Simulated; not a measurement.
# Cs4Si2As4, PBE: a self-consistent calculation at fixed positions

Program: an electronic-structure code (development build), plane waves with its own PAW datasets. The cell is strained, with displaced atoms. It was generated, and needn't be a real material.

## Input

Lengths are in Å, energies in eV and positions fractional. Keys for the starting density, mixing and convergence are left out.

```yaml
crystal:
  lattice:
    - [0.199838, -0.018367, 6.317585]
    - [7.460296, -3.973759, 3.394129]
    - [7.060509, 3.592798, -2.945115]
  atoms:
    - { symbol: Cs, position: [0.348808, 0.020801, 0.707618] }
    - { symbol: Cs, position: [0.691395, 0.973069, 0.333067] }
    - { symbol: Cs, position: [0.140403, 0.68258, 0.035951] }
    - { symbol: Cs, position: [0.843262, 0.291585, 0.010263] }
    - { symbol: Si, position: [0.245326, 0.511084, 0.476947] }
    - { symbol: Si, position: [0.7397, 0.485873, 0.489592] }
    - { symbol: As, position: [0.339312, 0.753655, 0.423596] }
    - { symbol: As, position: [0.6535, 0.255866, 0.560073] }
    - { symbol: As, position: [0.168701, 0.428064, 0.74806] }
    - { symbol: As, position: [0.834582, 0.594783, 0.213066] }
kpoints:
  mp_grid: { grid: [4, 3, 3], shift: [0.0, 0.0, 0.5] }
magnetization:
  spin_polarized: false
scf:
  occupations: { method: fermi_dirac }
  lower_state_search: "off"
hamiltonian:
  pseudopotentials: { kind: paw }
  xc: pbe
basis:
  ecutwfc: 420
```

## Result

- Free energy: -43383.0452 eV per cell, -4338.3045 eV per atom (its zero depends on the PAW datasets)
- Energy extrapolated to zero smearing: -43383.0441 eV per cell
- Valence electrons: 104
- k-points at the start of the run: 19
- Spin: not polarised

Electrons near each atom are the smooth valence density's integral over a sphere (radii in Å: Cs 1.40, Si 1.40, As 1.40). The spheres may overlap, only waves up to 11 Å⁻¹ are summed, and the values aren't ionic charges.

| Atom | Electrons |
|---|---|
| Cs 1 | 6.70 |
| Cs 2 | 6.70 |
| Cs 3 | 6.74 |
| Cs 4 | 6.70 |
| Si 5 | 3.53 |
| Si 6 | 3.39 |
| As 7 | 14.14 |
| As 8 | 14.28 |
| As 9 | 14.08 |
| As 10 | 14.15 |

Long-wave Fourier components of the smooth valence density, as its integral over the cell times exp(-iG·r), in electrons:

| h k l | d, Å | Re | Im |
|---|---|---|---|
| 0 1 1 | 7.242 | 22.3 | 2.14 |
| 0 1 0 | 6.837 | -21.2 | 1.60 |
| 0 0 1 | 6.549 | -19.6 | -2.85 |
| 1 1 0 | 5.920 | -0.71 | 3.59 |
| 1 0 -1 | 5.656 | 1.76 | 3.80 |
| 1 1 -1 | 4.846 | -4.67 | 0.16 |
| 1 0 0 | 4.830 | -0.02 | 0.56 |
| 1 2 0 | 4.189 | 20.1 | -5.65 |
| 0 2 1 | 4.166 | -10.3 | -0.35 |
| 1 1 1 | 4.045 | -23.3 | -3.86 |
| 1 -1 -1 | 3.993 | 20.6 | -2.34 |
| 0 1 2 | 3.973 | -7.95 | 3.85 |
| 1 2 1 | 3.955 | -0.57 | -2.48 |
| 1 0 -2 | 3.884 | -24.2 | 9.23 |

This state isn't known to be the ground state.
